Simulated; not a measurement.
# Se6Mn2U2, PBE: a self-consistent calculation at fixed positions

Program: an electronic-structure code (development build), plane waves with its own PAW datasets. The cell matches entry 1532578 of the Crystallography Open Database, at 1.033 times its volume per atom.

## Input

Lengths are in Å, energies in eV and positions fractional. Keys for the starting density, mixing and convergence are left out.

```yaml
crystal:
  lattice:
    - [1.98710248, 6.42231927, 0.0]
    - [1.98710248, -6.42231927, 0.0]
    - [0.0, 0.0, -9.24854414]
  atoms:
    - { symbol: Se, position: [0.08702, 0.91298, 0.75], spin: 0.0 }
    - { symbol: Se, position: [0.91298, 0.08702, 0.25], spin: 0.0 }
    - { symbol: Mn, position: [0.0, 0.0, 0.0], spin: 4.5 }
    - { symbol: Mn, position: [0.0, 0.0, 0.5], spin: 4.5 }
    - { symbol: U, position: [0.74949, 0.25051, 0.75], spin: 2.0 }
    - { symbol: U, position: [0.25051, 0.74949, 0.25], spin: 2.0 }
    - { symbol: Se, position: [0.35334, 0.64666, 0.93962], spin: 0.0 }
    - { symbol: Se, position: [0.64666, 0.35334, 0.43962], spin: 0.0 }
    - { symbol: Se, position: [0.64666, 0.35334, 0.06038], spin: 0.0 }
    - { symbol: Se, position: [0.35334, 0.64666, 0.56038], spin: 0.0 }
kpoints:
  mp_grid: { grid: [5, 5, 2], shift: [0.0, 0.0, 0.5] }
magnetization:
  spin_polarized: true
scf:
  occupations: { method: fermi_dirac }
hamiltonian:
  pseudopotentials: { kind: paw }
  xc: pbe
basis:
  ecutwfc: 420
```

## Result

- Free energy: -68801.8361 eV per cell, -6880.1836 eV per atom (its zero depends on the PAW datasets)
- Energy extrapolated to zero smearing: -68801.6286 eV per cell
- Valence electrons: 154
- k-points at the start of the run: 9
- Spin: collinear
- Total spin moment of the cell: about 13.8 μB

Electrons near each atom are the smooth valence density's integral over a sphere (radii in Å: Se 1.40, Mn 1.40, U 1.40). The spheres may overlap, only waves up to 11 Å⁻¹ are summed, and the values aren't ionic charges. The spin moments are the program's own, from other spheres that don't overlap.

| Atom | Electrons | Spin moment, μB |
|---|---|---|
| Se 1 | 15.16 | -0.03 |
| Se 2 | 15.16 | -0.03 |
| Mn 3 | 13.93 | 4.12 |
| Mn 4 | 13.93 | 4.12 |
| U 5 | 10.81 | 2.18 |
| U 6 | 10.81 | 2.18 |
| Se 7 | 15.06 | -0.02 |
| Se 8 | 15.06 | -0.02 |
| Se 9 | 15.06 | -0.02 |
| Se 10 | 15.06 | -0.02 |

Long-wave Fourier components of the smooth valence density, as the integral over the cell of the density times exp(-iG·r), in electrons:

| h k l | d, Å | Re | Im |
|---|---|---|---|
| 1 -1 0 | 6.422 | 2.72 | 0.00 |
| 1 -1 1 | 5.275 | 5.06 | 0.00 |
| 1 -1 -1 | 5.275 | -5.06 | 0.00 |
| 0 0 2 | 4.624 | 18.9 | 0.00 |
| 0 1 0 | 3.797 | 14.2 | 0.00 |
| 1 0 0 | 3.797 | 14.2 | 0.00 |
| 1 -1 2 | 3.753 | 16.9 | 0.00 |
| 1 -1 -2 | 3.753 | 16.9 | 0.00 |
| 0 1 1 | 3.512 | -12.9 | 0.00 |
| 0 1 -1 | 3.512 | 12.9 | 0.00 |
| 1 0 1 | 3.512 | 12.9 | 0.00 |
| 1 0 -1 | 3.512 | -12.9 | 0.00 |
| 2 -2 0 | 3.211 | -18.4 | 0.00 |
| 2 -2 1 | 3.034 | 26.2 | 0.00 |

This state isn't known to be the ground state. An open f shell has many self-consistent states, and a run often ends in a higher one.
